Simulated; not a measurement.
# Gd3NIn, PBE +U: a self-consistent calculation at fixed positions

Program: an electronic-structure code (development build), plane waves with its own PAW datasets. The cell is strained, with displaced atoms. It was generated, and needn't be a real material.

## Input

Lengths are in Å, energies in eV and positions fractional. Keys for the starting density, mixing and convergence are left out.

```yaml
crystal:
  lattice:
    - [4.880794, -0.108449, 0.019975]
    - [-0.108449, 4.970912, 0.045464]
    - [0.019975, 0.045464, 4.927693]
  atoms:
    - { symbol: Gd, position: [0.492298, 0.512753, 0.990095], spin: 7.0 }
    - { symbol: Gd, position: [0.001018, 0.510659, 0.496829], spin: 7.0 }
    - { symbol: Gd, position: [0.507086, 0.995914, 0.493226], spin: 7.0 }
    - { symbol: "N", position: [0.509748, 0.509271, 0.487573], spin: 0.0 }
    - { symbol: In, position: [0.014142, 0.006758, 0.002668], spin: 0.0 }
kpoints:
  mp_grid: { grid: [4, 4, 4], shift: [0.0, 0.5, 0.5] }
magnetization:
  spin_polarized: true
scf:
  occupations: { method: fermi_dirac }
hamiltonian:
  pseudopotentials: { kind: paw }
  xc: pbe
  hubbard:
    projectors: all-electron-ortho-atomic
    sites:
      - { species: Gd, l: f, u_eff: 6.68 }
      - { species: "N", l: p, u_eff: 0.0 }
    v: [{ species: [Gd, "N"], l: [f, p], v: 0.2, r_cut: 2.879 }]
basis:
  ecutwfc: 420
```

## Result

- Free energy: -33982.6148 eV per cell, -6796.5230 eV per atom (its zero depends on the PAW datasets)
- Energy extrapolated to zero smearing: -33982.5819 eV per cell
- Valence electrons: 72
- k-points at the start of the run: 32
- Spin: collinear
- Total spin moment of the cell: about 21.7 μB

Electrons near each atom are the smooth valence density's integral over a sphere (radii in Å: Gd 1.40, N 1.02, In 1.40). The spheres may overlap, only waves up to 11 Å⁻¹ are summed, and the values aren't ionic charges. The spin moments are the program's own, from other spheres that don't overlap.

| Atom | Electrons | Spin moment, μB |
|---|---|---|
| Gd 1 | 15.74 | 7.00 |
| Gd 2 | 15.75 | 6.97 |
| Gd 3 | 15.73 | 6.99 |
| N 4 | 4.82 | -0.15 |
| In 5 | 11.51 | -0.11 |

Long-wave Fourier components of the smooth valence density, as its integral over the cell times exp(-iG·r), in electrons:

| h k l | d, Å | Re | Im |
|---|---|---|---|
| 0 1 0 | 4.967 | -8.09 | 2.28 |
| 0 0 1 | 4.927 | -8.14 | -0.53 |
| 1 0 0 | 4.877 | -8.11 | -0.81 |
| 1 -1 0 | 3.559 | 0.75 | 1.21 |
| 0 1 1 | 3.531 | 0.80 | -1.58 |
| 1 0 1 | 3.481 | 0.81 | -2.30 |
| 0 1 -1 | 3.466 | 0.82 | 0.08 |
| 1 0 -1 | 3.451 | 0.67 | -1.69 |
| 1 1 0 | 3.405 | 0.69 | -0.88 |
| 1 -1 -1 | 2.895 | 33.9 | 0.00 |
| 1 -1 1 | 2.876 | 33.6 | 1.71 |
| 1 1 1 | 2.826 | 33.1 | -0.90 |
| 1 1 -1 | 2.777 | 32.6 | -2.55 |
| 0 2 0 | 2.483 | 34.8 | -2.97 |

This state isn't known to be the ground state.
